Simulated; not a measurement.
# Ce2Ni4, PBE: a self-consistent calculation at fixed positions

Program: an electronic-structure code (development build), plane waves with its own PAW datasets. The cell is a slab in vacuum. It was generated, and needn't be a real material.

## Input

Lengths are in Å, energies in eV and positions fractional. Keys for the starting density, mixing and convergence are left out.

```yaml
crystal:
  lattice:
    - [5.245957, 0.0, 0.0]
    - [2.546073, -8.68287, 0.0]
    - [0.0, 0.0, 18.34038169]
  atoms:
    - { symbol: Ce, position: [0.128484, 0.197748, 0.49133487], spin: 1.0 }
    - { symbol: Ce, position: [0.29837, 0.834271, 0.46345819], spin: 1.0 }
    - { symbol: Ni, position: [0.711927, 0.522801, 0.47438252], spin: 2.0 }
    - { symbol: Ni, position: [0.2061, 0.518395, 0.47627904], spin: 2.0 }
    - { symbol: Ni, position: [0.850385, 0.743679, 0.53654182], spin: 2.0 }
    - { symbol: Ni, position: [0.711075, 0.01732, 0.47461578], spin: 2.0 }
kpoints:
  mp_grid: { grid: [4, 2, 1], shift: [0.5, 0.5, 0.0] }
magnetization:
  spin_polarized: true
scf:
  occupations: { method: fermi_dirac, width: 0.1465 }
hamiltonian:
  pseudopotentials: { kind: paw }
  xc: pbe
efield:
  axis: 3
  dipole_correction: true
basis:
  ecutwfc: 420
```

## Result

- Free energy: -36503.1141 eV per cell, -6083.8523 eV per atom (its zero depends on the PAW datasets)
- Energy extrapolated to zero smearing: -36502.4672 eV per cell
- Valence electrons: 96
- k-points at the start of the run: 4
- Spin: collinear
- Total spin moment of the cell: about 1.8 μB

Electrons near each atom are the smooth valence density's integral over a sphere (radii in Å: Ce 1.40, Ni 1.38). The spheres may overlap, only waves up to 11 Å⁻¹ are summed, and the values aren't ionic charges. The spin moments are the program's own, from other spheres that don't overlap.

| Atom | Electrons | Spin moment, μB |
|---|---|---|
| Ce 1 | 9.34 | 1.32 |
| Ce 2 | 9.36 | 1.16 |
| Ni 3 | 17.21 | -0.52 |
| Ni 4 | 17.22 | -0.47 |
| Ni 5 | 17.21 | -0.45 |
| Ni 6 | 17.24 | -0.30 |

Long-wave Fourier components of the smooth valence density, as its integral over the cell times exp(-iG·r), in electrons:

| h k l | d, Å | Re | Im |
|---|---|---|---|
| 0 0 1 | 18.340 | -93.2 | -7.56 |
| 0 0 2 | 9.170 | 85.5 | 14.2 |
| 0 1 0 | 8.683 | -9.30 | 19.1 |
| 0 1 1 | 7.848 | 7.10 | -17.2 |
| 0 1 -1 | 7.848 | 11.5 | -19.4 |
| 0 1 2 | 6.305 | -4.96 | 13.7 |
| 0 1 -2 | 6.305 | -13.4 | 18.2 |
| 0 0 3 | 6.114 | -74.0 | -19.5 |
| 1 0 0 | 5.034 | 9.21 | 15.5 |
| 1 1 0 | 5.009 | -14.9 | 12.0 |
| 0 1 3 | 4.999 | 2.88 | -9.07 |
| 0 1 -3 | 4.999 | 14.9 | -15.9 |
| 1 0 1 | 4.854 | -11.2 | -12.3 |
| 1 0 -1 | 4.854 | -6.75 | -18.1 |

This state isn't known to be the ground state. An open f shell has many self-consistent states, and a run often ends in a higher one.
